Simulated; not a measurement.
# K2SrF6Cu, a composed functional +U: a self-consistent calculation at fixed positions

Program: an electronic-structure code (development build), plane waves with its own PAW datasets. The cell is a known structure type with other elements put in, at an estimated volume. It was generated, and needn't be a real material.

## Input

Lengths are in Å, energies in eV and positions fractional. Keys for the starting density, mixing and convergence are left out.

```yaml
crystal:
  lattice:
    - [0.0, 4.37944779, 4.37944779]
    - [4.37944779, 0.0, 4.37944779]
    - [4.37944779, 4.37944779, 0.0]
  atoms:
    - { symbol: K, position: [0.25, 0.25, 0.25] }
    - { symbol: K, position: [0.75, 0.75, 0.75] }
    - { symbol: Sr, position: [0.5, 0.5, 0.5] }
    - { symbol: F, position: [0.76, 0.24, 0.24] }
    - { symbol: F, position: [0.24, 0.76, 0.24] }
    - { symbol: F, position: [0.24, 0.76, 0.76] }
    - { symbol: F, position: [0.76, 0.24, 0.76] }
    - { symbol: F, position: [0.24, 0.24, 0.76] }
    - { symbol: F, position: [0.76, 0.76, 0.24] }
    - { symbol: Cu, position: [0.0, 0.0, 0.0] }
kpoints:
  mp_grid: { grid: [4, 4, 4], shift: [0.0, 0.0, 0.0] }
magnetization:
  spin_polarized: false
scf:
  occupations: { method: methfessel_paxton, width: 0.2729 }
  lower_state_search: "off"
hamiltonian:
  pseudopotentials: { kind: paw }
  xc: { exchange: { slater: 0.57, b88: 0.43 }, correlation: lda }
  hubbard:
    projectors: all-electron-ortho-atomic
    sites: [{ species: Cu, l: d, u_eff: 1.48 }]
basis:
  ecutwfc: 420
```

## Result

- Free energy: -18001.7737 eV per cell, -1800.1774 eV per atom (its zero depends on the PAW datasets)
- Energy extrapolated to zero smearing: -18001.7531 eV per cell
- Valence electrons: 89
- k-points at the start of the run: 8
- Spin: not polarised

Electrons near each atom are the smooth valence density's integral over a sphere (radii in Å: K 1.40, Sr 1.40, F 0.96, Cu 1.40). The spheres may overlap, only waves up to 11 Å⁻¹ are summed, and the values aren't ionic charges.

| Atom | Electrons |
|---|---|
| K 1 | 7.81 |
| K 2 | 7.81 |
| Sr 3 | 8.31 |
| F 4 | 6.70 |
| F 5 | 6.70 |
| F 6 | 6.70 |
| F 7 | 6.70 |
| F 8 | 6.70 |
| F 9 | 6.70 |
| Cu 10 | 18.34 |

Eigenvalues of the Hubbard occupation matrices (for one spin):

- Cu 10 3d: 0.84 0.84 1.00 1.00 1.00

Long-wave Fourier components of the smooth valence density, as its integral over the cell times exp(-iG·r), in electrons:

| h k l | d, Å | Re | Im |
|---|---|---|---|
| 0 0 1 | 5.057 | 12.1 | 0.00 |
| 0 1 0 | 5.057 | 12.1 | 0.00 |
| 1 0 0 | 5.057 | 12.1 | 0.00 |
| 1 1 1 | 5.057 | 12.1 | 0.00 |
| 0 1 1 | 4.379 | 22.7 | 0.00 |
| 1 0 1 | 4.379 | 22.7 | 0.00 |
| 1 1 0 | 4.379 | 22.7 | 0.00 |
| 0 1 -1 | 3.097 | 18.8 | 0.00 |
| 1 0 -1 | 3.097 | 18.8 | 0.00 |
| 1 1 2 | 3.097 | 18.8 | 0.00 |
| 1 -1 0 | 3.097 | 18.8 | 0.00 |
| 1 2 1 | 3.097 | 18.8 | 0.00 |
| 2 1 1 | 3.097 | 18.8 | 0.00 |
| 0 1 2 | 2.641 | 8.94 | 0.00 |

This state isn't known to be the ground state.
